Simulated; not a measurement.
# SmS2Rb, PBE: a self-consistent calculation at fixed positions

Program: an electronic-structure code (development build), plane waves with its own PAW datasets. The cell is a known structure type with other elements put in, at an estimated volume. It was generated, and needn't be a real material.

## Input

Lengths are in Å, energies in eV and positions fractional. Keys for the starting density, mixing and convergence are left out.

```yaml
crystal:
  lattice:
    - [2.08673798, 3.61433244, 0.0]
    - [-2.08673798, 3.61433244, 0.0]
    - [-2.08673798, 1.20477376, 7.75122202]
  atoms:
    - { symbol: Sm, position: [0.5, 0.0, 0.5], spin: 5, spin_axis: [1.0, 0.0, 0.0] }
    - { symbol: S, position: [0.232, 0.536, 0.696] }
    - { symbol: S, position: [0.768, 0.464, 0.304] }
    - { symbol: Rb, position: [0.0, 0.0, 0.0] }
kpoints:
  mp_grid: { grid: [5, 5, 3], shift: [0.0, 0.0, 0.0] }
magnetization:
  noncollinear: true
  spin_orbit: false
  spin_spiral: { q: [0.0, 0.0, 0.0] }
scf:
  occupations: { method: fermi_dirac, width: 0.034 }
hamiltonian:
  pseudopotentials: { kind: paw }
  xc: pbe
basis:
  ecutwfc: 420
```

## Result

- Free energy: -13322.7036 eV per cell, -3330.6759 eV per atom (its zero depends on the PAW datasets)
- Energy extrapolated to zero smearing: -13322.6887 eV per cell
- Valence electrons: 37
- k-points at the start of the run: 24
- Spin: spinor wavefunctions

Electrons near each atom are the smooth valence density's integral over a sphere (radii in Å: Sm 1.40, S 1.32, Rb 1.40). The spheres may overlap, only waves up to 11 Å⁻¹ are summed, and the values aren't ionic charges. The spin moments are the program's own, under a smooth weight round each atom that overlaps its neighbours', so an atom can show some of a neighbour's spin and they needn't add up to the total. Each is in the spiral's frame at its atom.

| Atom | Electrons | Spin moment (x, y, z), μB |
|---|---|---|
| Sm 1 | 13.63 | 5.01, 0.00, 0.00 |
| S 2 | 5.33 | -0.11, 0.00, 0.00 |
| S 3 | 5.33 | -0.11, 0.00, 0.00 |
| Rb 4 | 7.47 | -0.01, 0.00, 0.00 |

Long-wave Fourier components of the smooth valence density, as its integral over the cell times exp(-iG·r), in electrons:

| h k l | d, Å | Re | Im |
|---|---|---|---|
| 0 0 1 | 7.751 | -10.1 | 0.00 |
| 0 0 2 | 3.876 | 10.1 | 0.00 |
| 0 1 1 | 3.571 | -4.12 | 0.00 |
| 1 0 0 | 3.571 | -4.13 | 0.00 |
| 1 1 0 | 3.571 | -4.13 | 0.00 |
| 0 1 0 | 3.451 | 8.20 | 0.00 |
| 1 0 -1 | 3.451 | 8.19 | 0.00 |
| 1 1 1 | 3.451 | 8.19 | 0.00 |
| 0 1 2 | 3.070 | 18.2 | 0.00 |
| 1 1 -1 | 3.070 | 18.2 | 0.00 |
| 1 0 1 | 3.070 | 18.2 | 0.00 |
| 0 1 -1 | 2.854 | -1.76 | 0.00 |
| 1 0 -2 | 2.854 | -1.76 | 0.00 |
| 1 1 2 | 2.854 | -1.76 | 0.00 |

This state isn't known to be the ground state. An open f shell has many self-consistent states, and a run often ends in a higher one.
